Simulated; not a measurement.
# CoSe4SnCu2, PBE with spin-orbit coupling: a self-consistent calculation at fixed positions

Program: an electronic-structure code (development build), plane waves with its own PAW datasets. The cell is strained, with displaced atoms. It was generated, and needn't be a real material.

## Input

Lengths are in Å, energies in eV and positions fractional. Keys for the starting density, mixing and convergence are left out.

```yaml
crystal:
  lattice:
    - [-0.034679, 5.705348, 0.048258]
    - [5.639662, -0.034679, 0.027552]
    - [2.77499, 2.787165, -5.480058]
  atoms:
    - { symbol: Co, position: [0.069434, 0.956521, 0.011136], spin: 3, spin_axis: [0.41139, 0.4132, -0.81242] }
    - { symbol: Se, position: [0.356797, 0.336143, 0.71313] }
    - { symbol: Se, position: [0.631819, 0.116933, 0.267549] }
    - { symbol: Se, position: [0.903817, 0.877794, 0.759939] }
    - { symbol: Se, position: [0.117298, 0.618642, 0.251913] }
    - { symbol: Sn, position: [0.533357, 0.436044, 0.005378] }
    - { symbol: Cu, position: [0.776181, 0.233191, 0.512552], spin: 1, spin_axis: [0.41139, 0.4132, -0.81242] }
    - { symbol: Cu, position: [0.235158, 0.731862, 0.496537], spin: 1, spin_axis: [0.41139, 0.4132, -0.81242] }
kpoints:
  mp_grid: { grid: [4, 4, 3], shift: [0.0, 0.5, 0.5] }
magnetization:
  noncollinear: true
  spin_orbit: true
scf:
  occupations: { method: fermi_dirac }
hamiltonian:
  pseudopotentials: { kind: paw_fr }
  xc: pbe
basis:
  ecutwfc: 420
```

## Result

- Free energy: -46280.7665 eV per cell, -5785.0958 eV per atom (its zero depends on the PAW datasets)
- Energy extrapolated to zero smearing: -46280.6927 eV per cell
- Valence electrons: 133
- k-points at the start of the run: 48
- Spin: spinor wavefunctions
- Total spin moment of the cell: about (-0.9, 1.7, -1.1) μB

Electrons near each atom are the smooth valence density's integral over a sphere (radii in Å: Co 1.39, Se 1.40, Sn 1.40, Cu 1.40). The spheres may overlap, only waves up to 11 Å⁻¹ are summed, and the values aren't ionic charges. The spin moments are the program's own, under a smooth weight round each atom that overlaps its neighbours', so an atom can show some of a neighbour's spin and they needn't add up to the total.

| Atom | Electrons | Spin moment (x, y, z), μB |
|---|---|---|
| Co 1 | 16.88 | -0.63, 1.26, -0.81 |
| Se 2 | 15.13 | -0.03, 0.05, -0.03 |
| Se 3 | 15.27 | -0.01, 0.03, -0.02 |
| Se 4 | 15.08 | -0.02, 0.04, -0.02 |
| Se 5 | 15.43 | -0.04, 0.07, -0.05 |
| Sn 6 | 12.41 | 0.00, 0.01, 0.00 |
| Cu 7 | 18.64 | -0.02, 0.04, -0.03 |
| Cu 8 | 18.61 | -0.02, 0.04, -0.03 |

Long-wave Fourier components of the smooth valence density, as its integral over the cell times exp(-iG·r), in electrons:

| h k l | d, Å | Re | Im |
|---|---|---|---|
| 0 0 1 | 5.517 | -11.9 | -0.79 |
| 1 0 0 | 5.103 | 10.8 | -6.28 |
| 0 1 0 | 5.042 | 7.06 | -2.38 |
| 1 0 1 | 5.032 | 3.41 | -0.26 |
| 0 1 1 | 5.001 | 9.58 | 6.33 |
| 1 -1 0 | 4.035 | -13.2 | -12.9 |
| 1 1 1 | 3.986 | -5.81 | -7.24 |
| 1 -1 -1 | 3.265 | 42.9 | -61.0 |
| 1 1 0 | 3.261 | 48.3 | 46.5 |
| 1 -1 1 | 3.249 | 49.1 | 25.7 |
| 1 1 2 | 3.202 | 53.0 | -43.1 |
| 1 0 -1 | 3.116 | 1.40 | -3.20 |
| 0 1 -1 | 3.095 | 2.49 | 1.63 |
| 1 0 2 | 3.067 | -0.49 | -1.56 |

This state isn't known to be the ground state.
